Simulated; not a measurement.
# FeO3Sr, PBEsol with spin-orbit coupling: a self-consistent calculation at fixed positions

Program: an electronic-structure code (development build), plane waves with its own PAW datasets. The cell is a known structure type with other elements put in, then strained and with its atoms displaced. It was generated, and needn't be a real material.

## Input

Lengths are in Å, energies in eV and positions fractional. Keys for the starting density, mixing and convergence are left out.

```yaml
crystal:
  lattice:
    - [3.876482, 0.000578, 0.004879]
    - [0.000578, 3.884233, -0.00176]
    - [0.004879, -0.00176, 3.881847]
  atoms:
    - { symbol: Fe, position: [0.457312, 0.496269, 0.475208], spin: 4, spin_axis: [1.0, 0.00015, 0.00126] }
    - { symbol: O, position: [0.466902, 0.477343, 0.97906] }
    - { symbol: O, position: [0.946536, 0.583862, 0.440785] }
    - { symbol: O, position: [0.453867, 0.988266, 0.43772] }
    - { symbol: Sr, position: [0.029475, 0.995839, 0.066966] }
kpoints:
  mp_grid: { grid: [5, 5, 5], shift: [0.5, 0.5, 0.0] }
magnetization:
  noncollinear: true
  spin_orbit: true
scf:
  occupations: { method: gaussian, width: 0.0386 }
hamiltonian:
  pseudopotentials: { kind: paw_fr }
  xc: pbesol
basis:
  ecutwfc: 420
```

## Result

- Free energy: -9625.8474 eV per cell, -1925.1695 eV per atom (its zero depends on the PAW datasets)
- Energy extrapolated to zero smearing: -9625.8467 eV per cell
- Valence electrons: 44
- k-points at the start of the run: 125
- Spin: spinor wavefunctions
- Total spin moment of the cell: about (3.6, 0.0, 0.0) μB

Electrons near each atom are the smooth valence density's integral over a sphere (radii in Å: Fe 1.40, O 0.95, Sr 1.40). The spheres may overlap, only waves up to 11 Å⁻¹ are summed, and the values aren't ionic charges. The spin moments are the program's own, under a smooth weight round each atom that overlaps its neighbours', so an atom can show some of a neighbour's spin and they needn't add up to the total.

| Atom | Electrons | Spin moment (x, y, z), μB |
|---|---|---|
| Fe 1 | 16.43 | 2.82, 0.00, 0.00 |
| O 2 | 5.62 | 0.44, 0.00, 0.00 |
| O 3 | 5.65 | 0.38, 0.00, 0.00 |
| O 4 | 5.67 | 0.44, 0.00, 0.00 |
| Sr 5 | 8.32 | 0.03, 0.00, 0.00 |

Long-wave Fourier components of the smooth valence density, as the integral over the cell of the density times exp(-iG·r), in electrons:

| h k l | d, Å | Re | Im |
|---|---|---|---|
| 0 1 0 | 3.884 | -10.9 | 2.08 |
| 0 0 1 | 3.882 | -11.3 | -7.57 |
| 1 0 0 | 3.877 | -11.2 | -5.29 |
| 0 1 -1 | 2.747 | 8.72 | -1.62 |
| 1 0 1 | 2.746 | 9.22 | 0.50 |
| 0 1 1 | 2.744 | 10.6 | -3.40 |
| 1 1 0 | 2.744 | 10.1 | 3.14 |
| 1 -1 0 | 2.743 | 11.7 | -2.14 |
| 1 0 -1 | 2.740 | 10.4 | 1.58 |
| 1 -1 1 | 2.243 | 1.32 | 0.62 |
| 1 1 1 | 2.242 | 3.20 | -1.00 |
| 1 1 -1 | 2.240 | 3.51 | -1.69 |
| 1 -1 -1 | 2.238 | 3.66 | 0.61 |
| 0 2 0 | 1.942 | 17.2 | -0.78 |

This state isn't known to be the ground state.
